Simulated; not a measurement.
# F3KMn, r2SCAN0: a self-consistent calculation at fixed positions

Program: an electronic-structure code (development build), plane waves with its own PAW datasets. The cell is strained, with displaced atoms. It was generated, and needn't be a real material.

## Input

Lengths are in Å, energies in eV and positions fractional. Keys for the starting density, mixing and convergence are left out.

```yaml
crystal:
  lattice:
    - [4.169699, -0.043693, 0.074722]
    - [-0.043693, 4.240609, 0.025262]
    - [0.074722, 0.025262, 4.244927]
  atoms:
    - { symbol: F, position: [0.500953, 0.005122, 0.98565] }
    - { symbol: F, position: [0.999858, 0.483832, 0.999586] }
    - { symbol: F, position: [0.00616, 0.994877, 0.511549] }
    - { symbol: K, position: [0.503543, 0.486213, 0.492442] }
    - { symbol: Mn, position: [0.013986, 0.990863, 0.005382], spin: 4.5 }
kpoints:
  mp_grid: { grid: [3, 3, 3], shift: [0, 0, 0] }
magnetization:
  spin_polarized: true
scf:
  occupations: { method: fermi_dirac }
hamiltonian:
  pseudopotentials: { kind: paw }
  xc: r2scan0
basis:
  ecutwfc: 500
```

## Result

The hybrid ran on the mesh above. Its free energy and density were then corrected to a 4×4×4 mesh, by adding the change that an r2SCAN run showed between the two meshes.

- Free energy: -7879.9569 eV per cell, -1575.9914 eV per atom (its zero depends on the PAW datasets)
- Valence electrons: 45
- k-points at the start of the run: 14
- Spin: collinear
- Total spin moment of the cell: about 5.0 μB

Electrons near each atom are the smooth valence density's integral over a sphere (radii in Å: F 0.96, K 1.40, Mn 1.40). The spheres may overlap, only waves up to 11 Å⁻¹ are summed, and the values aren't ionic charges. The spin moments are the program's own, from other spheres that don't overlap.

| Atom | Electrons | Spin moment, μB |
|---|---|---|
| F 1 | 6.78 | 0.06 |
| F 2 | 6.77 | 0.06 |
| F 3 | 6.77 | 0.06 |
| K 4 | 7.80 | 0.00 |
| Mn 5 | 14.12 | 4.22 |

Long-wave Fourier components of the smooth valence density, as its integral over the cell times exp(-iG·r), in electrons:

| h k l | d, Å | Re | Im |
|---|---|---|---|
| 0 0 1 | 4.243 | 11.9 | 0.34 |
| 0 1 0 | 4.240 | 12.0 | -0.52 |
| 1 0 0 | 4.167 | 11.8 | -1.11 |
| 1 0 1 | 3.027 | 9.83 | -0.97 |
| 0 1 1 | 3.018 | 9.81 | 0.89 |
| 1 -1 0 | 3.004 | 9.68 | -2.03 |
| 0 1 -1 | 2.980 | 9.72 | -0.68 |
| 1 1 0 | 2.941 | 9.68 | -0.39 |
| 1 0 -1 | 2.921 | 9.61 | -0.56 |
| 1 -1 1 | 2.471 | -9.70 | -0.78 |
| 1 1 1 | 2.456 | -9.55 | -1.43 |
| 1 -1 -1 | 2.432 | -9.47 | 0.42 |
| 1 1 -1 | 2.380 | -9.18 | -0.21 |
| 0 0 2 | 2.121 | 24.1 | -0.08 |

This state isn't known to be the ground state.
